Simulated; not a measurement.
# O2C2SiPNH6, a composed functional: a self-consistent calculation at fixed positions

Program: an electronic-structure code (development build), plane waves with its own PAW datasets. The system is an isolated atom, molecule or cluster in a periodic box.

## Input

Lengths are in Å, energies in eV and positions fractional. Keys for the starting density, mixing and convergence are left out.

```yaml
crystal:
  lattice:
    - [13.817901, 0.0, 0.0]
    - [0.0, 16.069991, 0.0]
    - [0.0, 0.0, 14.820865]
  atoms:
    - { symbol: O, position: [0.452947058, 0.554948562, 0.373412594] }
    - { symbol: C, position: [0.467664293, 0.61039622, 0.444984351] }
    - { symbol: O, position: [0.568828442, 0.617572171, 0.468107488] }
    - { symbol: C, position: [0.449520808, 0.472826229, 0.407835221] }
    - { symbol: Si, position: [0.546102828, 0.462154734, 0.495198243] }
    - { symbol: P, position: [0.578463654, 0.346520979, 0.562382862] }
    - { symbol: "N", position: [0.599623597, 0.54809641, 0.515516413] }
    - { symbol: H, position: [0.425477562, 0.597147649, 0.501696344] }
    - { symbol: H, position: [0.446656688, 0.671282793, 0.421463922] }
    - { symbol: H, position: [0.382292694, 0.460555933, 0.436120588] }
    - { symbol: H, position: [0.462068903, 0.428669712, 0.35642202] }
    - { symbol: H, position: [0.617707306, 0.378338477, 0.64357798] }
    - { symbol: H, position: [0.489044419, 0.328717207, 0.596196933] }
kpoints:
  mp_grid: { grid: [1, 1, 1], shift: [0.0, 0.0, 0.0] }
magnetization:
  spin_polarized: false
scf:
  occupations: { method: gaussian, width: 0.0254 }
  lower_state_search: "off"
hamiltonian:
  pseudopotentials: { kind: paw }
  xc: { exchange: r2scan, correlation: pbesol }
basis:
  ecutwfc: 500
```

## Result

- Free energy: -3525.3246 eV per cell, -271.1788 eV per atom (its zero depends on the PAW datasets)
- Energy extrapolated to zero smearing: -3525.3246 eV per cell
- Valence electrons: 40
- k-points at the start of the run: 1
- Spin: not polarised

Electrons near each atom are the smooth valence density's integral over a sphere (radii in Å: O 0.95, C 1.06, Si 1.40, P 1.39, N 1.02, H 0.66). The spheres may overlap, only waves up to 11 Å⁻¹ are summed, and the values aren't ionic charges.

| Atom | Electrons |
|---|---|
| O 1 | 6.03 |
| C 2 | 5.01 |
| O 3 | 5.96 |
| C 4 | 4.81 |
| Si 5 | 4.71 |
| P 6 | 5.08 |
| N 7 | 5.29 |
| H 8 | 0.96 |
| H 9 | 0.92 |
| H 10 | 0.96 |
| H 11 | 0.93 |
| H 12 | 0.73 |
| H 13 | 0.78 |

Long-wave Fourier components of the smooth valence density, as its integral over the cell times exp(-iG·r), in electrons:

| h k l | d, Å | Re | Im |
|---|---|---|---|
| 0 1 0 | 16.070 | -32.3 | 3.90 |
| 0 0 1 | 14.821 | -34.8 | -6.99 |
| 1 0 0 | 13.818 | -35.4 | 4.15 |
| 0 1 1 | 10.895 | 32.9 | 3.05 |
| 0 1 -1 | 10.895 | 23.0 | -10.9 |
| 1 1 0 | 10.477 | 29.6 | -6.44 |
| 1 -1 0 | 10.477 | 27.7 | 1.17 |
| 1 0 1 | 10.107 | 26.9 | 2.32 |
| 1 0 -1 | 10.107 | 34.4 | -11.3 |
| 1 1 1 | 8.555 | -26.5 | 0.86 |
| 1 1 -1 | 8.555 | -23.9 | 12.8 |
| 1 -1 1 | 8.555 | -16.7 | -8.09 |
| 1 -1 -1 | 8.555 | -31.7 | 6.75 |
| 0 2 0 | 8.035 | 15.2 | -8.03 |

This state isn't known to be the ground state.
